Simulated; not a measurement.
# Te6Ti3Sn2Ni2Cu4, PBE: a self-consistent calculation at fixed positions

Program: an electronic-structure code (development build), plane waves with its own PAW datasets. The cell is a stack of two films. It was generated, and needn't be a real material.

## Input

Lengths are in Å, energies in eV and positions fractional. Keys for the starting density, mixing and convergence are left out.

```yaml
crystal:
  lattice:
    - [8.23389, 0.00777, -0.004546]
    - [-0.600388, 3.79383, 0.060677]
    - [-0.006062, 0.174436, 10.925139]
  atoms:
    - { symbol: Te, position: [0.656154, 0.460871, 0.557831] }
    - { symbol: Te, position: [0.251573, 0.449354, 0.562602] }
    - { symbol: Ti, position: [0.454924, 0.437887, 0.083595] }
    - { symbol: Ti, position: [0.737672, 0.982292, 0.377185] }
    - { symbol: Te, position: [0.430791, 0.941876, 0.290608] }
    - { symbol: Te, position: [0.770835, 0.4247, 0.154417] }
    - { symbol: Ti, position: [0.956438, 0.412722, 0.553231] }
    - { symbol: Te, position: [0.16037, 0.442092, 0.104169] }
    - { symbol: Te, position: [0.020254, 0.00332, 0.367139] }
    - { symbol: Sn, position: [0.183671, 0.711279, 0.740722] }
    - { symbol: Sn, position: [0.719574, 0.937873, 0.862089] }
    - { symbol: Ni, position: [0.423097, 0.365444, 0.800337] }
    - { symbol: Ni, position: [0.991885, 0.60041, 0.949251] }
    - { symbol: Cu, position: [0.533196, 0.865973, 0.694314] }
    - { symbol: Cu, position: [0.093118, 0.14786, 0.856619] }
    - { symbol: Cu, position: [0.804531, 0.51168, 0.763194] }
    - { symbol: Cu, position: [0.347496, 0.800029, 0.901231] }
kpoints:
  mp_grid: { grid: [3, 5, 2], shift: [0.0, 0.0, 0.5] }
magnetization:
  spin_polarized: false
scf:
  occupations: { method: fermi_dirac }
  lower_state_search: "off"
hamiltonian:
  pseudopotentials: { kind: paw }
  xc: pbe
basis:
  ecutwfc: 420
```

## Result

- Free energy: -99600.9249 eV per cell, -5858.8779 eV per atom (its zero depends on the PAW datasets)
- Energy extrapolated to zero smearing: -99600.7309 eV per cell
- Valence electrons: 272
- k-points at the start of the run: 15
- Spin: not polarised

Electrons near each atom are the smooth valence density's integral over a sphere (radii in Å: Te 1.40, Ti 1.40, Sn 1.40, Ni 1.38, Cu 1.40). The spheres may overlap, only waves up to 11 Å⁻¹ are summed, and the values aren't ionic charges.

| Atom | Electrons |
|---|---|
| Te 1 | 14.37 |
| Te 2 | 14.48 |
| Ti 3 | 10.85 |
| Ti 4 | 11.12 |
| Te 5 | 14.12 |
| Te 6 | 14.11 |
| Ti 7 | 11.18 |
| Te 8 | 14.29 |
| Te 9 | 14.33 |
| Sn 10 | 12.96 |
| Sn 11 | 12.51 |
| Ni 12 | 17.83 |
| Ni 13 | 17.82 |
| Cu 14 | 18.88 |
| Cu 15 | 18.89 |
| Cu 16 | 19.02 |
| Cu 17 | 19.02 |

Long-wave Fourier components of the smooth valence density, as its integral over the cell times exp(-iG·r), in electrons:

| h k l | d, Å | Re | Im |
|---|---|---|---|
| 0 0 1 | 10.921 | 21.0 | 60.3 |
| 1 0 0 | 8.134 | -0.40 | -7.79 |
| 1 0 1 | 6.535 | 15.9 | -29.0 |
| 1 0 -1 | 6.511 | -1.24 | -12.3 |
| 0 0 2 | 5.460 | -24.0 | 26.0 |
| 1 0 2 | 4.542 | 35.2 | 11.0 |
| 1 0 -2 | 4.526 | 20.3 | -28.0 |
| 2 0 0 | 4.067 | 3.55 | 3.03 |
| 2 0 1 | 3.816 | 7.94 | 11.2 |
| 2 0 -1 | 3.806 | 2.89 | 14.7 |
| 0 1 0 | 3.793 | -33.1 | 7.82 |
| 1 -1 0 | 3.663 | -18.1 | 11.2 |
| 0 0 3 | 3.640 | -25.6 | -1.20 |
| 0 1 1 | 3.619 | -28.7 | -13.4 |

This state isn't known to be the ground state.
